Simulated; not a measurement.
# LiBa2OsO6, PBE with spin-orbit coupling: a self-consistent calculation at fixed positions

Program: an electronic-structure code (development build), plane waves with its own PAW datasets. The cell is strained, with displaced atoms. It was generated, and needn't be a real material.

## Input

Lengths are in Å, energies in eV and positions fractional. Keys for the starting density, mixing and convergence are left out.

```yaml
crystal:
  lattice:
    - [0.007978, 4.07576, 4.074301]
    - [4.070946, 0.01545, 4.066829]
    - [4.069238, 4.06658, 0.017159]
  atoms:
    - { symbol: Li, position: [0.503429, 0.498808, 0.496799] }
    - { symbol: Ba, position: [0.246407, 0.24586, 0.254503] }
    - { symbol: Ba, position: [0.751267, 0.748637, 0.747474] }
    - { symbol: Os, position: [0.998767, 0.003279, 0.000908] }
    - { symbol: O, position: [0.768275, 0.23857, 0.22805] }
    - { symbol: O, position: [0.235967, 0.764775, 0.232428] }
    - { symbol: O, position: [0.22066, 0.774407, 0.775036] }
    - { symbol: O, position: [0.770963, 0.233182, 0.766386] }
    - { symbol: O, position: [0.236734, 0.233747, 0.765268] }
    - { symbol: O, position: [0.762944, 0.767995, 0.233204] }
kpoints:
  mp_grid: { grid: [4, 4, 4], shift: [0.0, 0.5, 0.5] }
magnetization:
  noncollinear: true
  spin_orbit: true
scf:
  occupations: { method: fermi_dirac }
hamiltonian:
  pseudopotentials: { kind: paw_fr }
  xc: pbe
basis:
  ecutwfc: 420
```

## Result

- Free energy: -26937.6414 eV per cell, -2693.7641 eV per atom (its zero depends on the PAW datasets)
- Energy extrapolated to zero smearing: -26937.5664 eV per cell
- Valence electrons: 75
- k-points at the start of the run: 32
- Spin: spinor wavefunctions, with every site's spin moment under 0.01 μB

Electrons near each atom are the smooth valence density's integral over a sphere (radii in Å: Li 1.40, Ba 1.40, Os 1.40, O 0.95). The spheres may overlap, only waves up to 11 Å⁻¹ are summed, and the values aren't ionic charges.

| Atom | Electrons |
|---|---|
| Li 1 | 3.02 |
| Ba 2 | 7.39 |
| Ba 3 | 7.39 |
| Os 4 | 16.16 |
| O 5 | 5.71 |
| O 6 | 5.69 |
| O 7 | 5.73 |
| O 8 | 5.71 |
| O 9 | 5.69 |
| O 10 | 5.69 |

Long-wave Fourier components of the smooth valence density, as its integral over the cell times exp(-iG·r), in electrons:

| h k l | d, Å | Re | Im |
|---|---|---|---|
| 1 1 1 | 4.708 | 13.2 | -0.28 |
| 1 0 0 | 4.696 | 13.6 | 0.18 |
| 0 1 0 | 4.684 | 13.3 | -0.31 |
| 0 0 1 | 4.682 | 13.3 | -0.14 |
| 0 1 1 | 4.066 | 13.4 | 0.25 |
| 1 0 1 | 4.063 | 13.3 | 0.51 |
| 1 1 0 | 4.062 | 13.2 | -0.61 |
| 2 1 1 | 2.881 | 8.15 | 0.49 |
| 1 2 1 | 2.877 | 8.18 | 0.41 |
| 1 1 2 | 2.876 | 8.29 | 0.25 |
| 1 -1 0 | 2.872 | 8.28 | -0.22 |
| 1 0 -1 | 2.870 | 8.27 | -0.45 |
| 0 1 -1 | 2.864 | 8.06 | -0.21 |
| 2 1 2 | 2.456 | 4.13 | -0.04 |

This state isn't known to be the ground state.
